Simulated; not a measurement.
# O8B4NiH, r2SCAN: a self-consistent calculation at fixed positions

Program: an electronic-structure code (development build), plane waves with its own PAW datasets. The cell is a crystal's, with a point defect. It was generated, and needn't be a real material.

## Input

Lengths are in Å, energies in eV and positions fractional. Keys for the starting density, mixing and convergence are left out.

```yaml
crystal:
  lattice:
    - [4.556699, 2.726038, 0.004509]
    - [4.54654, -2.709031, 0.000147]
    - [1.366947, -0.000763, -4.133175]
  atoms:
    - { symbol: O, position: [0.444563, 0.817635, 0.042951] }
    - { symbol: O, position: [0.229335, 0.534294, 0.485192] }
    - { symbol: O, position: [0.473806, 0.218249, 0.975111] }
    - { symbol: O, position: [0.793257, 0.487833, 0.535777] }
    - { symbol: B, position: [0.930704, 0.725396, 0.352764] }
    - { symbol: B, position: [0.291132, 0.060634, 0.115594] }
    - { symbol: B, position: [0.068178, 0.282609, 0.678533] }
    - { symbol: B, position: [0.697566, 0.908216, 0.892216] }
    - { symbol: Ni, position: [0.296375, 0.685677, 0.778757] }
    - { symbol: H, position: [0.622308, 0.365167, 0.225058] }
    - { symbol: O, position: [0.972145, 0.77345, 0.006049] }
    - { symbol: O, position: [0.274151, 0.027632, 0.45403] }
    - { symbol: O, position: [0.053197, 0.240104, 0.974676] }
    - { symbol: O, position: [0.771072, 0.95661, 0.564858] }
kpoints:
  mp_grid: { grid: [4, 4, 4], shift: [0.5, 0.5, 0.5] }
magnetization:
  spin_polarized: false
scf:
  occupations: { method: fermi_dirac }
  lower_state_search: "off"
hamiltonian:
  pseudopotentials: { kind: paw }
  xc: r2scan
total_charge: -2
basis:
  ecutwfc: 500
```

## Result

- Free energy: -11015.3266 eV per cell, -786.8090 eV per atom (its zero depends on the PAW datasets)
- Energy extrapolated to zero smearing: -11015.2295 eV per cell
- Valence electrons: 81
- k-points at the start of the run: 32
- Spin: not polarised

Electrons near each atom are the smooth valence density's integral over a sphere (radii in Å: O 0.95, B 1.15, Ni 1.38, H 0.66). The spheres may overlap, only waves up to 11 Å⁻¹ are summed, and the values aren't ionic charges.

| Atom | Electrons |
|---|---|
| O 1 | 6.25 |
| O 2 | 5.86 |
| O 3 | 6.00 |
| O 4 | 5.88 |
| B 5 | 4.43 |
| B 6 | 6.98 |
| B 7 | 5.04 |
| B 8 | 5.20 |
| Ni 9 | 19.11 |
| H 10 | 0.47 |
| O 11 | 6.24 |
| O 12 | 6.03 |
| O 13 | 6.32 |
| O 14 | 6.10 |

Long-wave Fourier components of the smooth valence density, as its integral over the cell times exp(-iG·r), in electrons:

| h k l | d, Å | Re | Im |
|---|---|---|---|
| 1 0 0 | 4.610 | -0.84 | -18.2 |
| 0 1 0 | 4.593 | 0.23 | 14.9 |
| 1 1 0 | 4.322 | 4.71 | 1.66 |
| 0 0 1 | 4.134 | 4.05 | 15.7 |
| 1 1 1 | 3.605 | -2.63 | 12.6 |
| 1 0 1 | 3.368 | 4.06 | -6.93 |
| 0 1 1 | 3.366 | -4.32 | -5.09 |
| 1 0 -1 | 2.852 | -11.8 | -3.15 |
| 0 1 -1 | 2.844 | 13.9 | 6.02 |
| 1 -1 0 | 2.717 | -10.5 | 6.04 |
| 1 1 -1 | 2.607 | 4.48 | -11.5 |
| 2 1 0 | 2.550 | -7.14 | -10.9 |
| 1 2 0 | 2.542 | -14.5 | 12.0 |
| 2 1 1 | 2.502 | 14.4 | -3.10 |

This state isn't known to be the ground state.
